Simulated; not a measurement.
# Ni4H4Sn4Ce4, r2SCAN: a self-consistent calculation at fixed positions

Program: an electronic-structure code (development build), plane waves with its own PAW datasets. The cell is strained, with displaced atoms. It was generated, and needn't be a real material.

## Input

Lengths are in Å, energies in eV and positions fractional. Keys for the starting density, mixing and convergence are left out.

```yaml
crystal:
  lattice:
    - [7.382007, -0.051468, -0.060133]
    - [-0.060058, 8.480458, -0.034676]
    - [-0.036539, -0.018056, 4.392291]
  atoms:
    - { symbol: Ni, position: [0.787475, 0.917723, 0.21616] }
    - { symbol: Ni, position: [0.219175, 0.087603, 0.774286] }
    - { symbol: Ni, position: [0.730051, 0.397889, 0.721949] }
    - { symbol: Ni, position: [0.300069, 0.604257, 0.213397] }
    - { symbol: H, position: [0.448073, 0.053723, 0.824156] }
    - { symbol: H, position: [0.563338, 0.925767, 0.294741] }
    - { symbol: H, position: [0.066966, 0.563574, 0.304304] }
    - { symbol: H, position: [0.954372, 0.45038, 0.746832] }
    - { symbol: Sn, position: [0.660921, 0.57786, 0.272477] }
    - { symbol: Sn, position: [0.313423, 0.450977, 0.73478] }
    - { symbol: Sn, position: [0.838202, 0.075358, 0.742228] }
    - { symbol: Sn, position: [0.187999, 0.916247, 0.316758] }
    - { symbol: Ce, position: [0.011021, 0.295985, 0.181532] }
    - { symbol: Ce, position: [0.973978, 0.707447, 0.777038] }
    - { symbol: Ce, position: [0.463688, 0.808285, 0.701133] }
    - { symbol: Ce, position: [0.501357, 0.199632, 0.234884] }
kpoints:
  mp_grid: { grid: [3, 2, 4], shift: [0.5, 0.5, 0.0] }
magnetization:
  spin_polarized: false
scf:
  occupations: { method: gaussian, width: 0.1302 }
  lower_state_search: standard
hamiltonian:
  pseudopotentials: { kind: paw }
  xc: r2scan
basis:
  ecutwfc: 500
```

## Result

- Free energy: -73965.0874 eV per cell, -4622.8180 eV per atom (its zero depends on the PAW datasets)
- Energy extrapolated to zero smearing: -73965.0025 eV per cell
- Valence electrons: 180
- k-points at the start of the run: 12
- Spin: not polarised

Electrons near each atom are the smooth valence density's integral over a sphere (radii in Å: Ni 1.38, H 0.66, Sn 1.40, Ce 1.40). The spheres may overlap, only waves up to 11 Å⁻¹ are summed, and the values aren't ionic charges.

| Atom | Electrons |
|---|---|
| Ni 1 | 17.65 |
| Ni 2 | 17.70 |
| Ni 3 | 17.61 |
| Ni 4 | 17.76 |
| H 5 | 0.71 |
| H 6 | 0.69 |
| H 7 | 0.65 |
| H 8 | 0.69 |
| Sn 9 | 12.36 |
| Sn 10 | 12.39 |
| Sn 11 | 12.43 |
| Sn 12 | 12.49 |
| Ce 13 | 9.30 |
| Ce 14 | 9.32 |
| Ce 15 | 9.41 |
| Ce 16 | 9.27 |

Long-wave Fourier components of the smooth valence density, as its integral over the cell times exp(-iG·r), in electrons:

| h k l | d, Å | Re | Im |
|---|---|---|---|
| 0 1 0 | 8.480 | 2.41 | 2.55 |
| 1 0 0 | 7.381 | -0.21 | -2.61 |
| 1 -1 0 | 5.607 | 12.2 | 3.24 |
| 1 1 0 | 5.529 | 22.1 | -3.79 |
| 0 0 1 | 4.392 | 1.85 | 1.58 |
| 0 2 0 | 4.240 | 28.3 | -1.76 |
| 0 1 -1 | 3.913 | -26.0 | -2.52 |
| 0 1 1 | 3.886 | 28.4 | -2.49 |
| 1 0 -1 | 3.802 | 3.50 | -7.92 |
| 1 0 1 | 3.747 | 5.21 | 4.42 |
| 1 -2 0 | 3.699 | 25.6 | -4.44 |
| 2 0 0 | 3.690 | -49.8 | 9.86 |
| 1 2 0 | 3.654 | -26.8 | 3.37 |
| 1 -1 -1 | 3.469 | -16.7 | 11.5 |

This state isn't known to be the ground state.
